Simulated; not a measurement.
# Ag4Ba2LaS6Ti, PBE: a self-consistent calculation at fixed positions

Program: an electronic-structure code (development build), plane waves with its own PAW datasets. The cell is a crystal's, with a point defect. It was generated, and needn't be a real material.

## Input

Lengths are in Å, energies in eV and positions fractional. Keys for the starting density, mixing and convergence are left out.

```yaml
crystal:
  lattice:
    - [-0.033418, 4.210805, -0.039894]
    - [6.824468, -2.160358, 0.262915]
    - [0.530024, 0.097975, -10.872118]
  atoms:
    - { symbol: Ag, position: [0.009184, 0.043274, 0.757843] }
    - { symbol: Ag, position: [0.982256, 0.948286, 0.259644] }
    - { symbol: Ag, position: [0.987367, 0.026949, 0.004673] }
    - { symbol: Ba, position: [0.283602, 0.50649, 0.294626] }
    - { symbol: Ba, position: [0.751326, 0.496978, 0.704109] }
    - { symbol: La, position: [0.482217, 0.990138, 0.496765] }
    - { symbol: S, position: [0.15428, 0.326633, 0.904526] }
    - { symbol: S, position: [0.846109, 0.695907, 0.093773] }
    - { symbol: S, position: [0.102438, 0.279944, 0.557812] }
    - { symbol: S, position: [0.857617, 0.741666, 0.462986] }
    - { symbol: Ti, position: [0.341096, 0.696556, 0.963831] }
    - { symbol: Ag, position: [0.631428, 0.293693, 0.039473] }
    - { symbol: S, position: [0.43302, 0.820989, 0.747143] }
    - { symbol: S, position: [0.581493, 0.19196, 0.2671] }
kpoints:
  mp_grid: { grid: [5, 3, 2], shift: [0.5, 0.0, 0.0] }
magnetization:
  spin_polarized: false
scf:
  occupations: { method: fermi_dirac }
  lower_state_search: "off"
hamiltonian:
  pseudopotentials: { kind: paw }
  xc: pbe
basis:
  ecutwfc: 420
```

## Result

- Free energy: -56437.0924 eV per cell, -4031.2209 eV per atom (its zero depends on the PAW datasets)
- Energy extrapolated to zero smearing: -56436.9289 eV per cell
- Valence electrons: 155
- k-points at the start of the run: 16
- Spin: not polarised

Electrons near each atom are the smooth valence density's integral over a sphere (radii in Å: Ag 1.40, Ba 1.40, La 1.40, S 1.32, Ti 1.40). The spheres may overlap, only waves up to 11 Å⁻¹ are summed, and the values aren't ionic charges.

| Atom | Electrons |
|---|---|
| Ag 1 | 18.12 |
| Ag 2 | 18.09 |
| Ag 3 | 18.28 |
| Ba 4 | 7.40 |
| Ba 5 | 7.43 |
| La 6 | 8.27 |
| S 7 | 5.51 |
| S 8 | 5.46 |
| S 9 | 5.38 |
| S 10 | 5.45 |
| Ti 11 | 10.75 |
| Ag 12 | 18.09 |
| S 13 | 5.41 |
| S 14 | 5.38 |

Long-wave Fourier components of the smooth valence density, as its integral over the cell times exp(-iG·r), in electrons:

| h k l | d, Å | Re | Im |
|---|---|---|---|
| 0 0 1 | 10.883 | 29.8 | -1.85 |
| 0 1 0 | 6.811 | 34.0 | -7.87 |
| 0 1 1 | 5.808 | 5.33 | -10.1 |
| 0 1 -1 | 5.739 | -0.40 | -9.48 |
| 0 0 2 | 5.441 | 5.31 | -0.76 |
| 0 1 2 | 4.279 | -17.7 | -4.01 |
| 0 1 -2 | 4.224 | -1.72 | -11.0 |
| 1 -1 0 | 4.041 | 28.0 | -1.25 |
| 1 0 0 | 4.003 | 25.7 | 6.05 |
| 1 -1 1 | 3.805 | -5.18 | -2.33 |
| 1 0 1 | 3.784 | 10.3 | 6.62 |
| 1 -1 -1 | 3.772 | 17.2 | -0.75 |
| 1 0 -1 | 3.732 | -0.84 | 1.52 |
| 0 0 3 | 3.628 | 28.6 | -5.32 |

This state isn't known to be the ground state.
